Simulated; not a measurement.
# Cu4Zn2Si2S8, PBE: a self-consistent calculation at fixed positions

Program: an electronic-structure code (development build), plane waves with its own PAW datasets. The cell is disordered. It was generated, and needn't be a real material.

## Input

Lengths are in Å, energies in eV and positions fractional. Keys for the starting density, mixing and convergence are left out.

```yaml
crystal:
  lattice:
    - [6.430717, -1.725494, 0.250955]
    - [-0.501747, 6.910519, 0.166025]
    - [2.438338, -1.30232, 7.679376]
  atoms:
    - { symbol: Cu, position: [0.01829, 0.352947, 0.999217] }
    - { symbol: Cu, position: [0.682842, 0.581255, 0.187841] }
    - { symbol: Cu, position: [0.515063, 0.529542, 0.893086] }
    - { symbol: Cu, position: [0.192218, 0.768667, 0.153701] }
    - { symbol: Zn, position: [0.079941, 0.970198, 0.81531] }
    - { symbol: Zn, position: [0.556231, 0.174617, 0.321172] }
    - { symbol: Si, position: [0.256358, 0.290902, 0.207342] }
    - { symbol: Si, position: [0.14381, 0.219515, 0.552011] }
    - { symbol: S, position: [0.566189, 0.543847, 0.543991] }
    - { symbol: S, position: [0.978657, 0.813037, 0.5186] }
    - { symbol: S, position: [0.440049, 0.856647, 0.796637] }
    - { symbol: S, position: [0.898412, 0.995763, 0.175489] }
    - { symbol: S, position: [0.933131, 0.425911, 0.449512] }
    - { symbol: S, position: [0.106863, 0.580161, 0.709285] }
    - { symbol: S, position: [0.736939, 0.042052, 0.518813] }
    - { symbol: S, position: [0.598543, 0.187822, 0.96181] }
kpoints:
  mp_grid: { grid: [3, 3, 3], shift: [0.5, 0.0, 0.0] }
magnetization:
  spin_polarized: false
scf:
  occupations: { method: fermi_dirac }
  lower_state_search: "off"
hamiltonian:
  pseudopotentials: { kind: paw }
  xc: pbe
basis:
  ecutwfc: 420
```

## Result

- Free energy: -41617.3296 eV per cell, -2601.0831 eV per atom (its zero depends on the PAW datasets)
- Energy extrapolated to zero smearing: -41617.1853 eV per cell
- Valence electrons: 156
- k-points at the start of the run: 14
- Spin: not polarised

Electrons near each atom are the smooth valence density's integral over a sphere (radii in Å: Cu 1.40, Zn 1.40, Si 1.40, S 1.32). The spheres may overlap, only waves up to 11 Å⁻¹ are summed, and the values aren't ionic charges.

| Atom | Electrons |
|---|---|
| Cu 1 | 18.04 |
| Cu 2 | 18.02 |
| Cu 3 | 17.99 |
| Cu 4 | 17.96 |
| Zn 5 | 10.89 |
| Zn 6 | 10.91 |
| Si 7 | 2.86 |
| Si 8 | 2.90 |
| S 9 | 5.02 |
| S 10 | 5.09 |
| S 11 | 5.03 |
| S 12 | 5.09 |
| S 13 | 5.10 |
| S 14 | 5.03 |
| S 15 | 5.07 |
| S 16 | 5.05 |

Long-wave Fourier components of the smooth valence density, as its integral over the cell times exp(-iG·r), in electrons:

| h k l | d, Å | Re | Im |
|---|---|---|---|
| 0 0 1 | 7.591 | 34.0 | -14.4 |
| 0 1 0 | 6.543 | -23.1 | 6.19 |
| 1 0 0 | 5.931 | 3.55 | 3.04 |
| 1 0 1 | 5.692 | 14.7 | -9.03 |
| 1 -1 0 | 5.221 | 4.28 | -10.6 |
| 1 -1 1 | 5.175 | -13.5 | 19.8 |
| 0 1 -1 | 5.067 | -21.8 | -1.19 |
| 0 1 1 | 4.851 | -16.3 | 5.84 |
| 1 0 -1 | 4.059 | -7.10 | -12.0 |
| 1 1 0 | 3.866 | 26.9 | -14.7 |
| 1 0 2 | 3.834 | 9.81 | -16.7 |
| 0 0 2 | 3.796 | -1.95 | -0.56 |
| 1 -1 -1 | 3.760 | 19.4 | -7.47 |
| 1 1 1 | 3.750 | 17.2 | -16.6 |

This state isn't known to be the ground state.
